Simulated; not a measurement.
# V2Rb2Br6H, PBE: a self-consistent calculation at fixed positions

Program: an electronic-structure code (development build), plane waves with its own PAW datasets. The cell is a crystal's, with a point defect. It was generated, and needn't be a real material. It carries a charge of -1 e.

## Input

Lengths are in Å, energies in eV and positions fractional. Keys for the starting density, mixing and convergence are left out.

```yaml
crystal:
  lattice:
    - [7.541732, 0.023171, -0.034699]
    - [-3.750799, 6.440996, 0.006564]
    - [-0.029416, -0.010557, 6.370566]
  atoms:
    - { symbol: V, position: [0.007195, 0.989458, 0.995954], spin: 2.0 }
    - { symbol: V, position: [0.966059, 0.986016, 0.506521], spin: 2.0 }
    - { symbol: Rb, position: [0.348625, 0.660051, 0.759264] }
    - { symbol: Rb, position: [0.67678, 0.337315, 0.252622] }
    - { symbol: Br, position: [0.197148, 0.340256, 0.235225] }
    - { symbol: Br, position: [0.83144, 0.164603, 0.751074] }
    - { symbol: Br, position: [0.65336, 0.842629, 0.251508] }
    - { symbol: Br, position: [0.839291, 0.640508, 0.746621] }
    - { symbol: Br, position: [0.149751, 0.835357, 0.264841] }
    - { symbol: Br, position: [0.324907, 0.172065, 0.733349] }
    - { symbol: H, position: [0.687404, 0.354164, 0.85091] }
kpoints:
  mp_grid: { grid: [3, 3, 3], shift: [0.0, 0.5, 0.5] }
magnetization:
  spin_polarized: true
scf:
  occupations: { method: gaussian, width: 0.0406 }
hamiltonian:
  pseudopotentials: { kind: paw }
  xc: pbe
total_charge: -1
basis:
  ecutwfc: 420
```

## Result

- Free energy: -29077.5766 eV per cell, -2643.4161 eV per atom (its zero depends on the PAW datasets)
- Energy extrapolated to zero smearing: -29077.5766 eV per cell
- Valence electrons: 88
- k-points at the start of the run: 14
- Spin: collinear
- Total spin moment of the cell: about 0.0 μB

Electrons near each atom are the smooth valence density's integral over a sphere (radii in Å: V 1.40, Rb 1.40, Br 1.40, H 0.66). The spheres may overlap, only waves up to 11 Å⁻¹ are summed, and the values aren't ionic charges. The spin moments are the program's own, from other spheres that don't overlap.

| Atom | Electrons | Spin moment, μB |
|---|---|---|
| V 1 | 11.90 | -2.51 |
| V 2 | 11.99 | 2.49 |
| Rb 3 | 7.44 | 0.00 |
| Rb 4 | 7.47 | 0.00 |
| Br 5 | 6.13 | 0.00 |
| Br 6 | 6.16 | 0.01 |
| Br 7 | 6.15 | 0.01 |
| Br 8 | 6.14 | -0.01 |
| Br 9 | 6.17 | -0.01 |
| Br 10 | 6.13 | -0.01 |
| H 11 | 0.62 | -0.01 |

Long-wave Fourier components of the smooth valence density, as the integral over the cell of the density times exp(-iG·r), in electrons:

| h k l | d, Å | Re | Im |
|---|---|---|---|
| 1 0 0 | 6.529 | 20.5 | 2.83 |
| 1 -1 0 | 6.494 | 21.8 | -0.79 |
| 0 1 0 | 6.452 | 19.9 | 0.16 |
| 0 0 1 | 6.370 | 0.15 | 1.55 |
| 1 0 -1 | 4.582 | -1.24 | -2.98 |
| 1 -1 -1 | 4.562 | 1.71 | -1.61 |
| 0 1 -1 | 4.541 | -0.13 | -0.21 |
| 1 0 1 | 4.538 | 1.04 | -1.54 |
| 1 -1 1 | 4.533 | -2.29 | -0.98 |
| 0 1 1 | 4.526 | -2.19 | -1.39 |
| 2 -1 0 | 3.771 | 21.6 | -4.89 |
| 1 1 0 | 3.747 | 22.1 | 2.90 |
| 1 -2 0 | 3.727 | 22.3 | 0.37 |
| 2 0 0 | 3.264 | 2.17 | 3.10 |

This state isn't known to be the ground state.
